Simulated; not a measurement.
# O6Li2I2, a composed functional: a self-consistent calculation at fixed positions

Program: an electronic-structure code (development build), plane waves with its own PAW datasets. The cell is strained, with displaced atoms. It was generated, and needn't be a real material.

## Input

Lengths are in Å, energies in eV and positions fractional. Keys for the starting density, mixing and convergence are left out.

```yaml
crystal:
  lattice:
    - [5.32895, 0.118745, -0.022324]
    - [-2.561639, 4.597182, 0.039028]
    - [-0.021069, 0.030367, 5.335837]
  atoms:
    - { symbol: O, position: [0.325551, 0.088524, 0.92464] }
    - { symbol: O, position: [0.270087, 0.357345, 0.4061] }
    - { symbol: O, position: [0.908308, 0.236822, 0.900567] }
    - { symbol: O, position: [0.689472, 0.925513, 0.387025] }
    - { symbol: O, position: [0.767166, 0.670427, 0.935862] }
    - { symbol: O, position: [0.121443, 0.759968, 0.448387] }
    - { symbol: Li, position: [0.998062, 0.009575, 0.656633] }
    - { symbol: Li, position: [0.994873, 0.983391, 0.146098] }
    - { symbol: I, position: [0.319353, 0.659199, 0.260552] }
    - { symbol: I, position: [0.635856, 0.308587, 0.754804] }
kpoints:
  mp_grid: { grid: [4, 4, 4], shift: [0.0, 0.5, 0.5] }
magnetization:
  spin_polarized: false
scf:
  occupations: { method: fermi_dirac, width: 0.1367 }
  lower_state_search: "off"
hamiltonian:
  pseudopotentials: { kind: paw }
  xc:
    exchange: { pbe: { weight: 1.0, kappa: 0.625, mu: 0.2212 } }
    correlation: { pbe: { weight: 1.0, beta: 0.0856 } }
basis:
  ecutwfc: 420
```

## Result

- Free energy: -18800.3373 eV per cell, -1880.0337 eV per atom (its zero depends on the PAW datasets)
- Energy extrapolated to zero smearing: -18800.3373 eV per cell
- Valence electrons: 76
- k-points at the start of the run: 32
- Spin: not polarised

Electrons near each atom are the smooth valence density's integral over a sphere (radii in Å: O 0.95, Li 1.40, I 1.40). The spheres may overlap, only waves up to 11 Å⁻¹ are summed, and the values aren't ionic charges.

| Atom | Electrons |
|---|---|
| O 1 | 5.80 |
| O 2 | 5.92 |
| O 3 | 5.73 |
| O 4 | 5.66 |
| O 5 | 5.63 |
| O 6 | 5.85 |
| Li 7 | 3.37 |
| Li 8 | 3.63 |
| I 9 | 16.56 |
| I 10 | 15.87 |

Long-wave Fourier components of the smooth valence density, as the integral over the cell of the density times exp(-iG·r), in electrons:

| h k l | d, Å | Re | Im |
|---|---|---|---|
| 0 0 1 | 5.335 | 0.12 | -0.42 |
| 1 0 0 | 4.713 | -5.55 | -2.34 |
| 0 1 0 | 4.653 | -2.84 | -0.87 |
| 1 -1 0 | 4.536 | -4.39 | -0.11 |
| 1 0 -1 | 3.535 | 21.2 | 7.94 |
| 1 0 1 | 3.530 | -20.0 | 6.97 |
| 0 1 1 | 3.528 | 24.2 | -4.07 |
| 0 1 -1 | 3.486 | -21.8 | -8.04 |
| 1 -1 -1 | 3.478 | -21.2 | -6.28 |
| 1 -1 1 | 3.434 | 24.4 | -6.97 |
| 1 1 0 | 2.734 | 13.2 | 6.17 |
| 0 0 2 | 2.668 | -6.86 | 18.9 |
| 2 -1 0 | 2.662 | 9.88 | 4.60 |
| 1 -2 0 | 2.630 | 11.1 | -0.56 |

This state isn't known to be the ground state.
